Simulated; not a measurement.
# BeLa, a composed functional with spin-orbit coupling: a self-consistent calculation at fixed positions

Program: an electronic-structure code (development build), plane waves with its own PAW datasets. The cell is a known structure type with other elements put in, at an estimated volume. It was generated, and needn't be a real material.

## Input

Lengths are in Å, energies in eV and positions fractional. Keys for the starting density, mixing and convergence are left out.

```yaml
crystal:
  lattice:
    - [3.614506, 0.0, 0.0]
    - [0.0, 3.614506, 0.0]
    - [0.0, 0.0, 3.614506]
  atoms:
    - { symbol: Be, position: [0.0, 0.0, 0.0] }
    - { symbol: La, position: [0.5, 0.5, 0.5] }
kpoints:
  mp_grid: { grid: [3, 3, 3], shift: [0, 0, 0] }
magnetization:
  noncollinear: true
  spin_orbit: true
scf:
  occupations: { method: fermi_dirac }
hamiltonian:
  pseudopotentials: { kind: paw_fr }
  xc:
    exchange: hjs_pbesol
    correlation: pbesol
    exx: { coeff: 0.272, omega: 0.269 }
basis:
  ecutwfc: 420
```

## Result

The hybrid ran on the mesh above. Its free energy and density were then corrected to a 5×5×5 mesh, by adding the change that a PBEsol run showed between the two meshes.

- Free energy: -6280.5291 eV per cell, -3140.2646 eV per atom (its zero depends on the PAW datasets)
- Valence electrons: 13
- k-points at the start of the run: 4
- Spin: spinor wavefunctions, with every site's spin moment under 0.01 μB

Electrons near each atom are the smooth valence density's integral over a sphere (radii in Å: Be 1.31, La 1.40). The spheres may overlap, only waves up to 11 Å⁻¹ are summed, and the values aren't ionic charges.

| Atom | Electrons |
|---|---|
| Be 1 | 1.51 |
| La 2 | 8.23 |

Long-wave Fourier components of the smooth valence density, as its integral over the cell times exp(-iG·r), in electrons:

| h k l | d, Å | Re | Im |
|---|---|---|---|
| 0 0 1 | 3.615 | -4.38 | 0.00 |
| 0 1 0 | 3.615 | -4.38 | 0.00 |
| 1 0 0 | 3.615 | -4.38 | 0.00 |
| 0 1 1 | 2.556 | 3.10 | 0.00 |
| 0 1 -1 | 2.556 | 3.10 | 0.00 |
| 1 0 1 | 2.556 | 3.10 | 0.00 |
| 1 0 -1 | 2.556 | 3.10 | 0.00 |
| 1 1 0 | 2.556 | 3.10 | 0.00 |
| 1 -1 0 | 2.556 | 3.10 | 0.00 |
| 1 1 1 | 2.087 | -1.73 | 0.00 |
| 1 1 -1 | 2.087 | -1.73 | 0.00 |
| 1 -1 1 | 2.087 | -1.73 | 0.00 |
| 1 -1 -1 | 2.087 | -1.73 | 0.00 |
| 0 0 2 | 1.807 | 0.84 | 0.00 |

This state isn't known to be the ground state.
